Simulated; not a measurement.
# Yb2Si4, a composed functional: a self-consistent calculation at fixed positions

Program: an electronic-structure code (development build), plane waves with its own PAW datasets. The cell is strained, with displaced atoms. It was generated, and needn't be a real material.

## Input

Lengths are in Å, energies in eV and positions fractional. Keys for the starting density, mixing and convergence are left out.

```yaml
crystal:
  lattice:
    - [5.493702, 3.157167, 0.081938]
    - [-1.870623, 3.225391, -0.007109]
    - [0.048384, 0.019015, 4.060678]
  atoms:
    - { symbol: Yb, position: [0.999409, 0.996922, 0.009993] }
    - { symbol: Yb, position: [0.502927, 0.499523, 0.99718] }
    - { symbol: Si, position: [0.166726, 0.500428, 0.507196] }
    - { symbol: Si, position: [0.661835, 0.987069, 0.501766] }
    - { symbol: Si, position: [0.333679, 0.987978, 0.497693] }
    - { symbol: Si, position: [0.83358, 0.495016, 0.498527] }
kpoints:
  mp_grid: { grid: [3, 5, 5], shift: [0.0, 0.0, 0.0] }
magnetization:
  spin_polarized: false
scf:
  occupations: { method: cold, width: 0.0456 }
  lower_state_search: "off"
hamiltonian:
  pseudopotentials: { kind: paw }
  xc:
    exchange: { pbe: { weight: 1.0, kappa: 0.652, mu: 0.21 } }
    correlation: pbesol
basis:
  ecutwfc: 420
```

## Result

- Free energy: -30124.4231 eV per cell, -5020.7372 eV per atom (its zero depends on the PAW datasets)
- Energy extrapolated to zero smearing: -30124.4227 eV per cell
- Valence electrons: 64
- k-points at the start of the run: 38
- Spin: not polarised

Electrons near each atom are the smooth valence density's integral over a sphere (radii in Å: Yb 1.40, Si 1.40). The spheres may overlap, only waves up to 11 Å⁻¹ are summed, and the values aren't ionic charges.

| Atom | Electrons |
|---|---|
| Yb 1 | 22.30 |
| Yb 2 | 22.31 |
| Si 3 | 4.20 |
| Si 4 | 4.22 |
| Si 5 | 4.24 |
| Si 6 | 4.19 |

Long-wave Fourier components of the smooth valence density, as its integral over the cell times exp(-iG·r), in electrons:

| h k l | d, Å | Re | Im |
|---|---|---|---|
| 1 0 0 | 6.335 | -0.08 | 0.43 |
| 0 0 1 | 4.060 | 30.0 | -0.80 |
| 0 1 0 | 3.728 | -0.01 | 0.56 |
| 1 0 1 | 3.458 | 0.06 | -0.99 |
| 1 0 -1 | 3.379 | -0.02 | 1.81 |
| 1 -1 0 | 3.219 | 31.4 | -0.52 |
| 1 1 0 | 3.208 | 31.4 | -0.03 |
| 2 0 0 | 3.167 | 31.4 | -0.53 |
| 0 1 -1 | 2.751 | -0.05 | 1.42 |
| 0 1 1 | 2.741 | -0.01 | -1.17 |
| 1 -1 1 | 2.542 | 30.6 | -1.27 |
| 1 1 1 | 2.529 | 30.5 | -0.49 |
| 2 0 1 | 2.529 | 30.5 | -1.08 |
| 1 1 -1 | 2.505 | 30.2 | 0.84 |

This state isn't known to be the ground state.
